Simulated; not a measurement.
# ReHg, r2SCANh: a self-consistent calculation at fixed positions

Program: an electronic-structure code (development build), plane waves with its own PAW datasets. The cell is a known structure type with other elements put in, then strained and with its atoms displaced. It was generated, and needn't be a real material.

## Input

Lengths are in Å, energies in eV and positions fractional. Keys for the starting density, mixing and convergence are left out.

```yaml
crystal:
  lattice:
    - [3.472059, 0.016209, -0.029968]
    - [0.016209, 3.563906, 0.005753]
    - [-0.029968, 0.005753, 3.451633]
  atoms:
    - { symbol: Re, position: [0.031233, 0.081445, 0.979374], spin: 2.0 }
    - { symbol: Hg, position: [0.532737, 0.530683, 0.456647] }
kpoints:
  mp_grid: { grid: [3, 3, 3], shift: [0, 0, 0] }
magnetization:
  spin_polarized: true
scf:
  occupations: { method: fermi_dirac }
hamiltonian:
  pseudopotentials: { kind: paw }
  xc: r2scanh
basis:
  ecutwfc: 500
```

## Result

The hybrid ran on the mesh above. Its free energy and density were then corrected to a 5×5×5 mesh, by adding the change that an r2SCAN run showed between the two meshes.

- Free energy: -24702.5098 eV per cell, -12351.2549 eV per atom (its zero depends on the PAW datasets)
- Valence electrons: 35
- k-points at the start of the run: 14
- Spin: collinear
- Total spin moment of the cell: about 2.4 μB

Electrons near each atom are the smooth valence density's integral over a sphere (radii in Å: Re 1.40, Hg 1.40). The spheres may overlap, only waves up to 11 Å⁻¹ are summed, and the values aren't ionic charges. The spin moments are the program's own, from other spheres that don't overlap.

| Atom | Electrons | Spin moment, μB |
|---|---|---|
| Re 1 | 13.12 | 2.69 |
| Hg 2 | 18.63 | -0.01 |

Long-wave Fourier components of the smooth valence density, as its integral over the cell times exp(-iG·r), in electrons:

| h k l | d, Å | Re | Im |
|---|---|---|---|
| 0 1 0 | 3.564 | -5.54 | -2.01 |
| 1 0 0 | 3.472 | -4.43 | 1.02 |
| 0 0 1 | 3.451 | -4.11 | -2.54 |
| 1 1 0 | 2.498 | 14.6 | -8.28 |
| 0 1 1 | 2.483 | 16.3 | -1.58 |
| 1 -1 0 | 2.475 | 16.4 | 1.86 |
| 0 1 -1 | 2.475 | 14.4 | -8.47 |
| 1 0 -1 | 2.469 | 15.2 | -6.79 |
| 1 0 1 | 2.427 | 16.3 | 0.26 |
| 1 1 -1 | 2.034 | -3.09 | 1.45 |
| 1 -1 -1 | 2.026 | -3.00 | 3.10 |
| 1 1 1 | 2.014 | -3.91 | -1.55 |
| 1 -1 1 | 1.998 | -3.37 | -0.03 |
| 0 2 0 | 1.782 | 7.81 | -5.56 |

This state isn't known to be the ground state.
